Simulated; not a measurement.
# ReNiO6Sc2, HSE06: a self-consistent calculation at fixed positions

Program: an electronic-structure code (development build), plane waves with its own PAW datasets. The cell is a known structure type with other elements put in, then strained and with its atoms displaced. It was generated, and needn't be a real material.

## Input

Lengths are in Å, energies in eV and positions fractional. Keys for the starting density, mixing and convergence are left out.

```yaml
crystal:
  lattice:
    - [-0.107052, 5.205891, 0.127149]
    - [5.202158, -0.107052, -0.002985]
    - [2.549685, 2.458643, -3.581304]
  atoms:
    - { symbol: Re, position: [0.485864, 0.490418, 0.012385] }
    - { symbol: Ni, position: [0.005912, 0.003273, 0.993441] }
    - { symbol: O, position: [0.230008, 0.283766, 0.004824] }
    - { symbol: O, position: [0.28441, 0.781047, 0.99434] }
    - { symbol: O, position: [0.771034, 0.702351, 0.999537] }
    - { symbol: O, position: [0.704574, 0.224954, 0.010777] }
    - { symbol: O, position: [0.25242, 0.253839, 0.49796] }
    - { symbol: O, position: [0.748089, 0.743063, 0.515294] }
    - { symbol: Sc, position: [0.751335, 0.239259, 0.503136] }
    - { symbol: Sc, position: [0.254502, 0.764697, 0.498049] }
kpoints:
  mp_grid: { grid: [3, 3, 3], shift: [0, 0, 0] }
magnetization:
  spin_polarized: false
scf:
  occupations: { method: fermi_dirac }
hamiltonian:
  pseudopotentials: { kind: paw }
  xc: hse06
total_charge: 1
basis:
  ecutwfc: 420
```

## Result

The hybrid ran on the mesh above. Its free energy and density were then corrected to a 4×4×5 mesh, by adding the change that a PBE run showed between the two meshes.

- Free energy: -24396.2876 eV per cell, -2439.6288 eV per atom (its zero depends on the PAW datasets)
- Valence electrons: 90
- k-points at the start of the run: 14
- Spin: not polarised

Electrons near each atom are the smooth valence density's integral over a sphere (radii in Å: Re 1.40, Ni 1.38, O 0.95, Sc 1.40). The spheres may overlap, only waves up to 11 Å⁻¹ are summed, and the values aren't ionic charges.

| Atom | Electrons |
|---|---|
| Re 1 | 16.47 |
| Ni 2 | 18.99 |
| O 3 | 6.00 |
| O 4 | 5.85 |
| O 5 | 5.92 |
| O 6 | 5.87 |
| O 7 | 5.94 |
| O 8 | 5.87 |
| Sc 9 | 9.13 |
| Sc 10 | 9.14 |

Long-wave Fourier components of the smooth valence density, as its integral over the cell times exp(-iG·r), in electrons:

| h k l | d, Å | Re | Im |
|---|---|---|---|
| 1 0 0 | 4.332 | 3.17 | -1.56 |
| 0 1 0 | 4.231 | 4.92 | -1.06 |
| 0 1 1 | 4.230 | 2.03 | 0.39 |
| 1 0 1 | 4.135 | 3.39 | -0.07 |
| 1 -1 0 | 3.754 | 19.3 | -0.98 |
| 0 0 1 | 3.640 | 19.9 | 0.03 |
| 1 1 1 | 3.603 | 19.3 | 0.34 |
| 1 -1 -1 | 2.661 | 22.0 | -1.09 |
| 1 1 0 | 2.606 | 21.4 | -0.32 |
| 0 2 1 | 2.599 | 23.4 | -0.31 |
| 2 0 1 | 2.599 | 23.0 | -0.74 |
| 1 -1 1 | 2.568 | 21.3 | -0.45 |
| 1 1 2 | 2.518 | 21.2 | 0.24 |
| 2 -1 0 | 2.278 | 11.2 | -1.27 |

This state isn't known to be the ground state.
